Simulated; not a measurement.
# Se4In4Br4, PBE with spin-orbit coupling: a self-consistent calculation at fixed positions

Program: an electronic-structure code (development build), plane waves with its own PAW datasets. The cell is a known structure type with other elements put in, at an estimated volume. It was generated, and needn't be a real material.

## Input

Lengths are in Å, energies in eV and positions fractional. Keys for the starting density, mixing and convergence are left out.

```yaml
crystal:
  lattice:
    - [7.116444, 0.0, 0.0]
    - [0.0, 7.336231, 0.0]
    - [3.372739, 0.0, 7.158]
  atoms:
    - { symbol: Se, position: [0.7758, 0.1308, 0.4414] }
    - { symbol: Se, position: [0.7242, 0.6308, 0.0586] }
    - { symbol: Se, position: [0.2242, 0.8692, 0.5586] }
    - { symbol: Se, position: [0.2758, 0.3692, 0.9414] }
    - { symbol: In, position: [0.8575, 0.3006, 0.1181] }
    - { symbol: In, position: [0.6425, 0.8006, 0.3819] }
    - { symbol: In, position: [0.1425, 0.6994, 0.8819] }
    - { symbol: In, position: [0.3575, 0.1994, 0.6181] }
    - { symbol: Br, position: [0.767, 0.1026, 0.9163] }
    - { symbol: Br, position: [0.733, 0.6026, 0.5837] }
    - { symbol: Br, position: [0.233, 0.8974, 0.0837] }
    - { symbol: Br, position: [0.267, 0.3974, 0.4163] }
kpoints:
  mp_grid: { grid: [3, 3, 3], shift: [0.0, 0.5, 0.0] }
magnetization:
  noncollinear: true
  spin_orbit: true
scf:
  occupations: { method: gaussian, width: 0.1126 }
hamiltonian:
  pseudopotentials: { kind: paw_fr }
  xc: pbe
basis:
  ecutwfc: 420
```

## Result

- Free energy: -55417.8579 eV per cell, -4618.1548 eV per atom (its zero depends on the PAW datasets)
- Energy extrapolated to zero smearing: -55417.8579 eV per cell
- Valence electrons: 144
- k-points at the start of the run: 10
- Spin: spinor wavefunctions, with every site's spin moment under 0.01 μB

Electrons near each atom are the smooth valence density's integral over a sphere (radii in Å: Se 1.40, In 1.40, Br 1.40). The spheres may overlap, only waves up to 11 Å⁻¹ are summed, and the values aren't ionic charges.

| Atom | Electrons |
|---|---|
| Se 1 | 14.92 |
| Se 2 | 14.92 |
| Se 3 | 14.92 |
| Se 4 | 14.92 |
| In 5 | 11.44 |
| In 6 | 11.44 |
| In 7 | 11.44 |
| In 8 | 11.44 |
| Br 9 | 6.11 |
| Br 10 | 6.11 |
| Br 11 | 6.11 |
| Br 12 | 6.11 |

Long-wave Fourier components of the smooth valence density, as the integral over the cell of the density times exp(-iG·r), in electrons:

| h k l | d, Å | Re | Im |
|---|---|---|---|
| 1 0 1 | 6.306 | 46.3 | 0.00 |
| 0 1 1 | 5.123 | -30.2 | 0.00 |
| 0 1 -1 | 5.123 | -30.2 | 0.00 |
| 1 1 0 | 4.839 | -0.20 | 0.00 |
| 1 -1 0 | 4.839 | -0.20 | 0.00 |
| 1 1 1 | 4.782 | -21.9 | 0.00 |
| 1 -1 1 | 4.782 | 21.9 | 0.00 |
| 1 0 -1 | 4.011 | -18.0 | 0.00 |
| 0 2 0 | 3.668 | -27.4 | 0.00 |
| 0 0 2 | 3.579 | 46.3 | 0.00 |
| 1 1 -1 | 3.520 | 9.10 | 0.00 |
| 1 -1 -1 | 3.520 | -9.10 | 0.00 |
| 1 1 2 | 3.455 | -35.7 | 0.00 |
| 1 -1 2 | 3.455 | -35.7 | 0.00 |

This state isn't known to be the ground state.
